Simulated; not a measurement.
# Os3Ba2O6CaP4, a composed functional: a self-consistent calculation at fixed positions

Program: an electronic-structure code (development build), plane waves with its own PAW datasets. The cell is a stack of two films. It was generated, and needn't be a real material.

## Input

Lengths are in Å, energies in eV and positions fractional. Keys for the starting density, mixing and convergence are left out.

```yaml
crystal:
  lattice:
    - [6.164909, 0.25923, 0.141165]
    - [0.259637, 5.786136, -0.046348]
    - [0.170917, -0.056028, 6.953081]
  atoms:
    - { symbol: Os, position: [0.931682, 0.047673, 0.44426] }
    - { symbol: Ba, position: [0.412198, 0.087829, 0.166235] }
    - { symbol: Ba, position: [0.920111, 0.550864, 0.166168] }
    - { symbol: O, position: [0.189432, 0.258211, 0.449771] }
    - { symbol: O, position: [0.14968, 0.821458, 0.454677] }
    - { symbol: O, position: [0.686016, 0.855098, 0.468885] }
    - { symbol: O, position: [0.72549, 0.330121, 0.455458] }
    - { symbol: O, position: [0.940533, 0.055978, 0.178722] }
    - { symbol: O, position: [0.428701, 0.533796, 0.118859] }
    - { symbol: Ca, position: [0.44055, 0.575184, 0.452584] }
    - { symbol: Os, position: [0.593642, 0.258531, 0.771544] }
    - { symbol: Os, position: [0.119513, 0.754637, 0.768627] }
    - { symbol: P, position: [0.743588, 0.629445, 0.715575] }
    - { symbol: P, position: [0.477033, 0.897765, 0.830349] }
    - { symbol: P, position: [0.242962, 0.384761, 0.735619] }
    - { symbol: P, position: [0.994465, 0.124573, 0.831072] }
kpoints:
  mp_grid: { grid: [3, 3, 3], shift: [0.0, 0.5, 0.0] }
magnetization:
  spin_polarized: false
scf:
  occupations: { method: fermi_dirac, width: 0.0222 }
  lower_state_search: "off"
hamiltonian:
  pseudopotentials: { kind: paw }
  xc: { exchange: r2scan, correlation: pbe }
basis:
  ecutwfc: 500
```

## Result

- Free energy: -54383.3577 eV per cell, -3398.9599 eV per atom (its zero depends on the PAW datasets)
- Energy extrapolated to zero smearing: -54383.3516 eV per cell
- Valence electrons: 134
- k-points at the start of the run: 14
- Spin: not polarised

Electrons near each atom are the smooth valence density's integral over a sphere (radii in Å: Os 1.40, Ba 1.40, O 0.95, Ca 1.40, P 1.39). The spheres may overlap, only waves up to 11 Å⁻¹ are summed, and the values aren't ionic charges.

| Atom | Electrons |
|---|---|
| Os 1 | 15.70 |
| Ba 2 | 7.52 |
| Ba 3 | 7.36 |
| O 4 | 5.67 |
| O 5 | 5.81 |
| O 6 | 5.68 |
| O 7 | 5.71 |
| O 8 | 5.72 |
| O 9 | 5.53 |
| Ca 10 | 8.89 |
| Os 11 | 14.98 |
| Os 12 | 15.13 |
| P 13 | 4.66 |
| P 14 | 4.95 |
| P 15 | 5.18 |
| P 16 | 4.85 |

Long-wave Fourier components of the smooth valence density, as its integral over the cell times exp(-iG·r), in electrons:

| h k l | d, Å | Re | Im |
|---|---|---|---|
| 0 0 1 | 6.946 | -22.5 | 7.47 |
| 1 0 0 | 6.142 | 5.74 | 0.53 |
| 0 1 0 | 5.769 | 7.24 | -3.66 |
| 1 0 1 | 4.716 | -4.98 | -9.92 |
| 1 0 -1 | 4.494 | -9.81 | 0.30 |
| 0 1 -1 | 4.481 | -3.24 | 3.23 |
| 1 1 0 | 4.401 | 29.7 | 14.0 |
| 0 1 1 | 4.397 | -9.06 | -3.59 |
| 1 -1 0 | 4.033 | 5.60 | -4.93 |
| 1 1 1 | 3.752 | -26.3 | 6.75 |
| 1 1 -1 | 3.684 | 0.81 | -3.54 |
| 1 -1 1 | 3.558 | 3.60 | -26.0 |
| 0 0 2 | 3.473 | -4.47 | 11.7 |
| 1 -1 -1 | 3.421 | -27.6 | 4.66 |

This state isn't known to be the ground state.
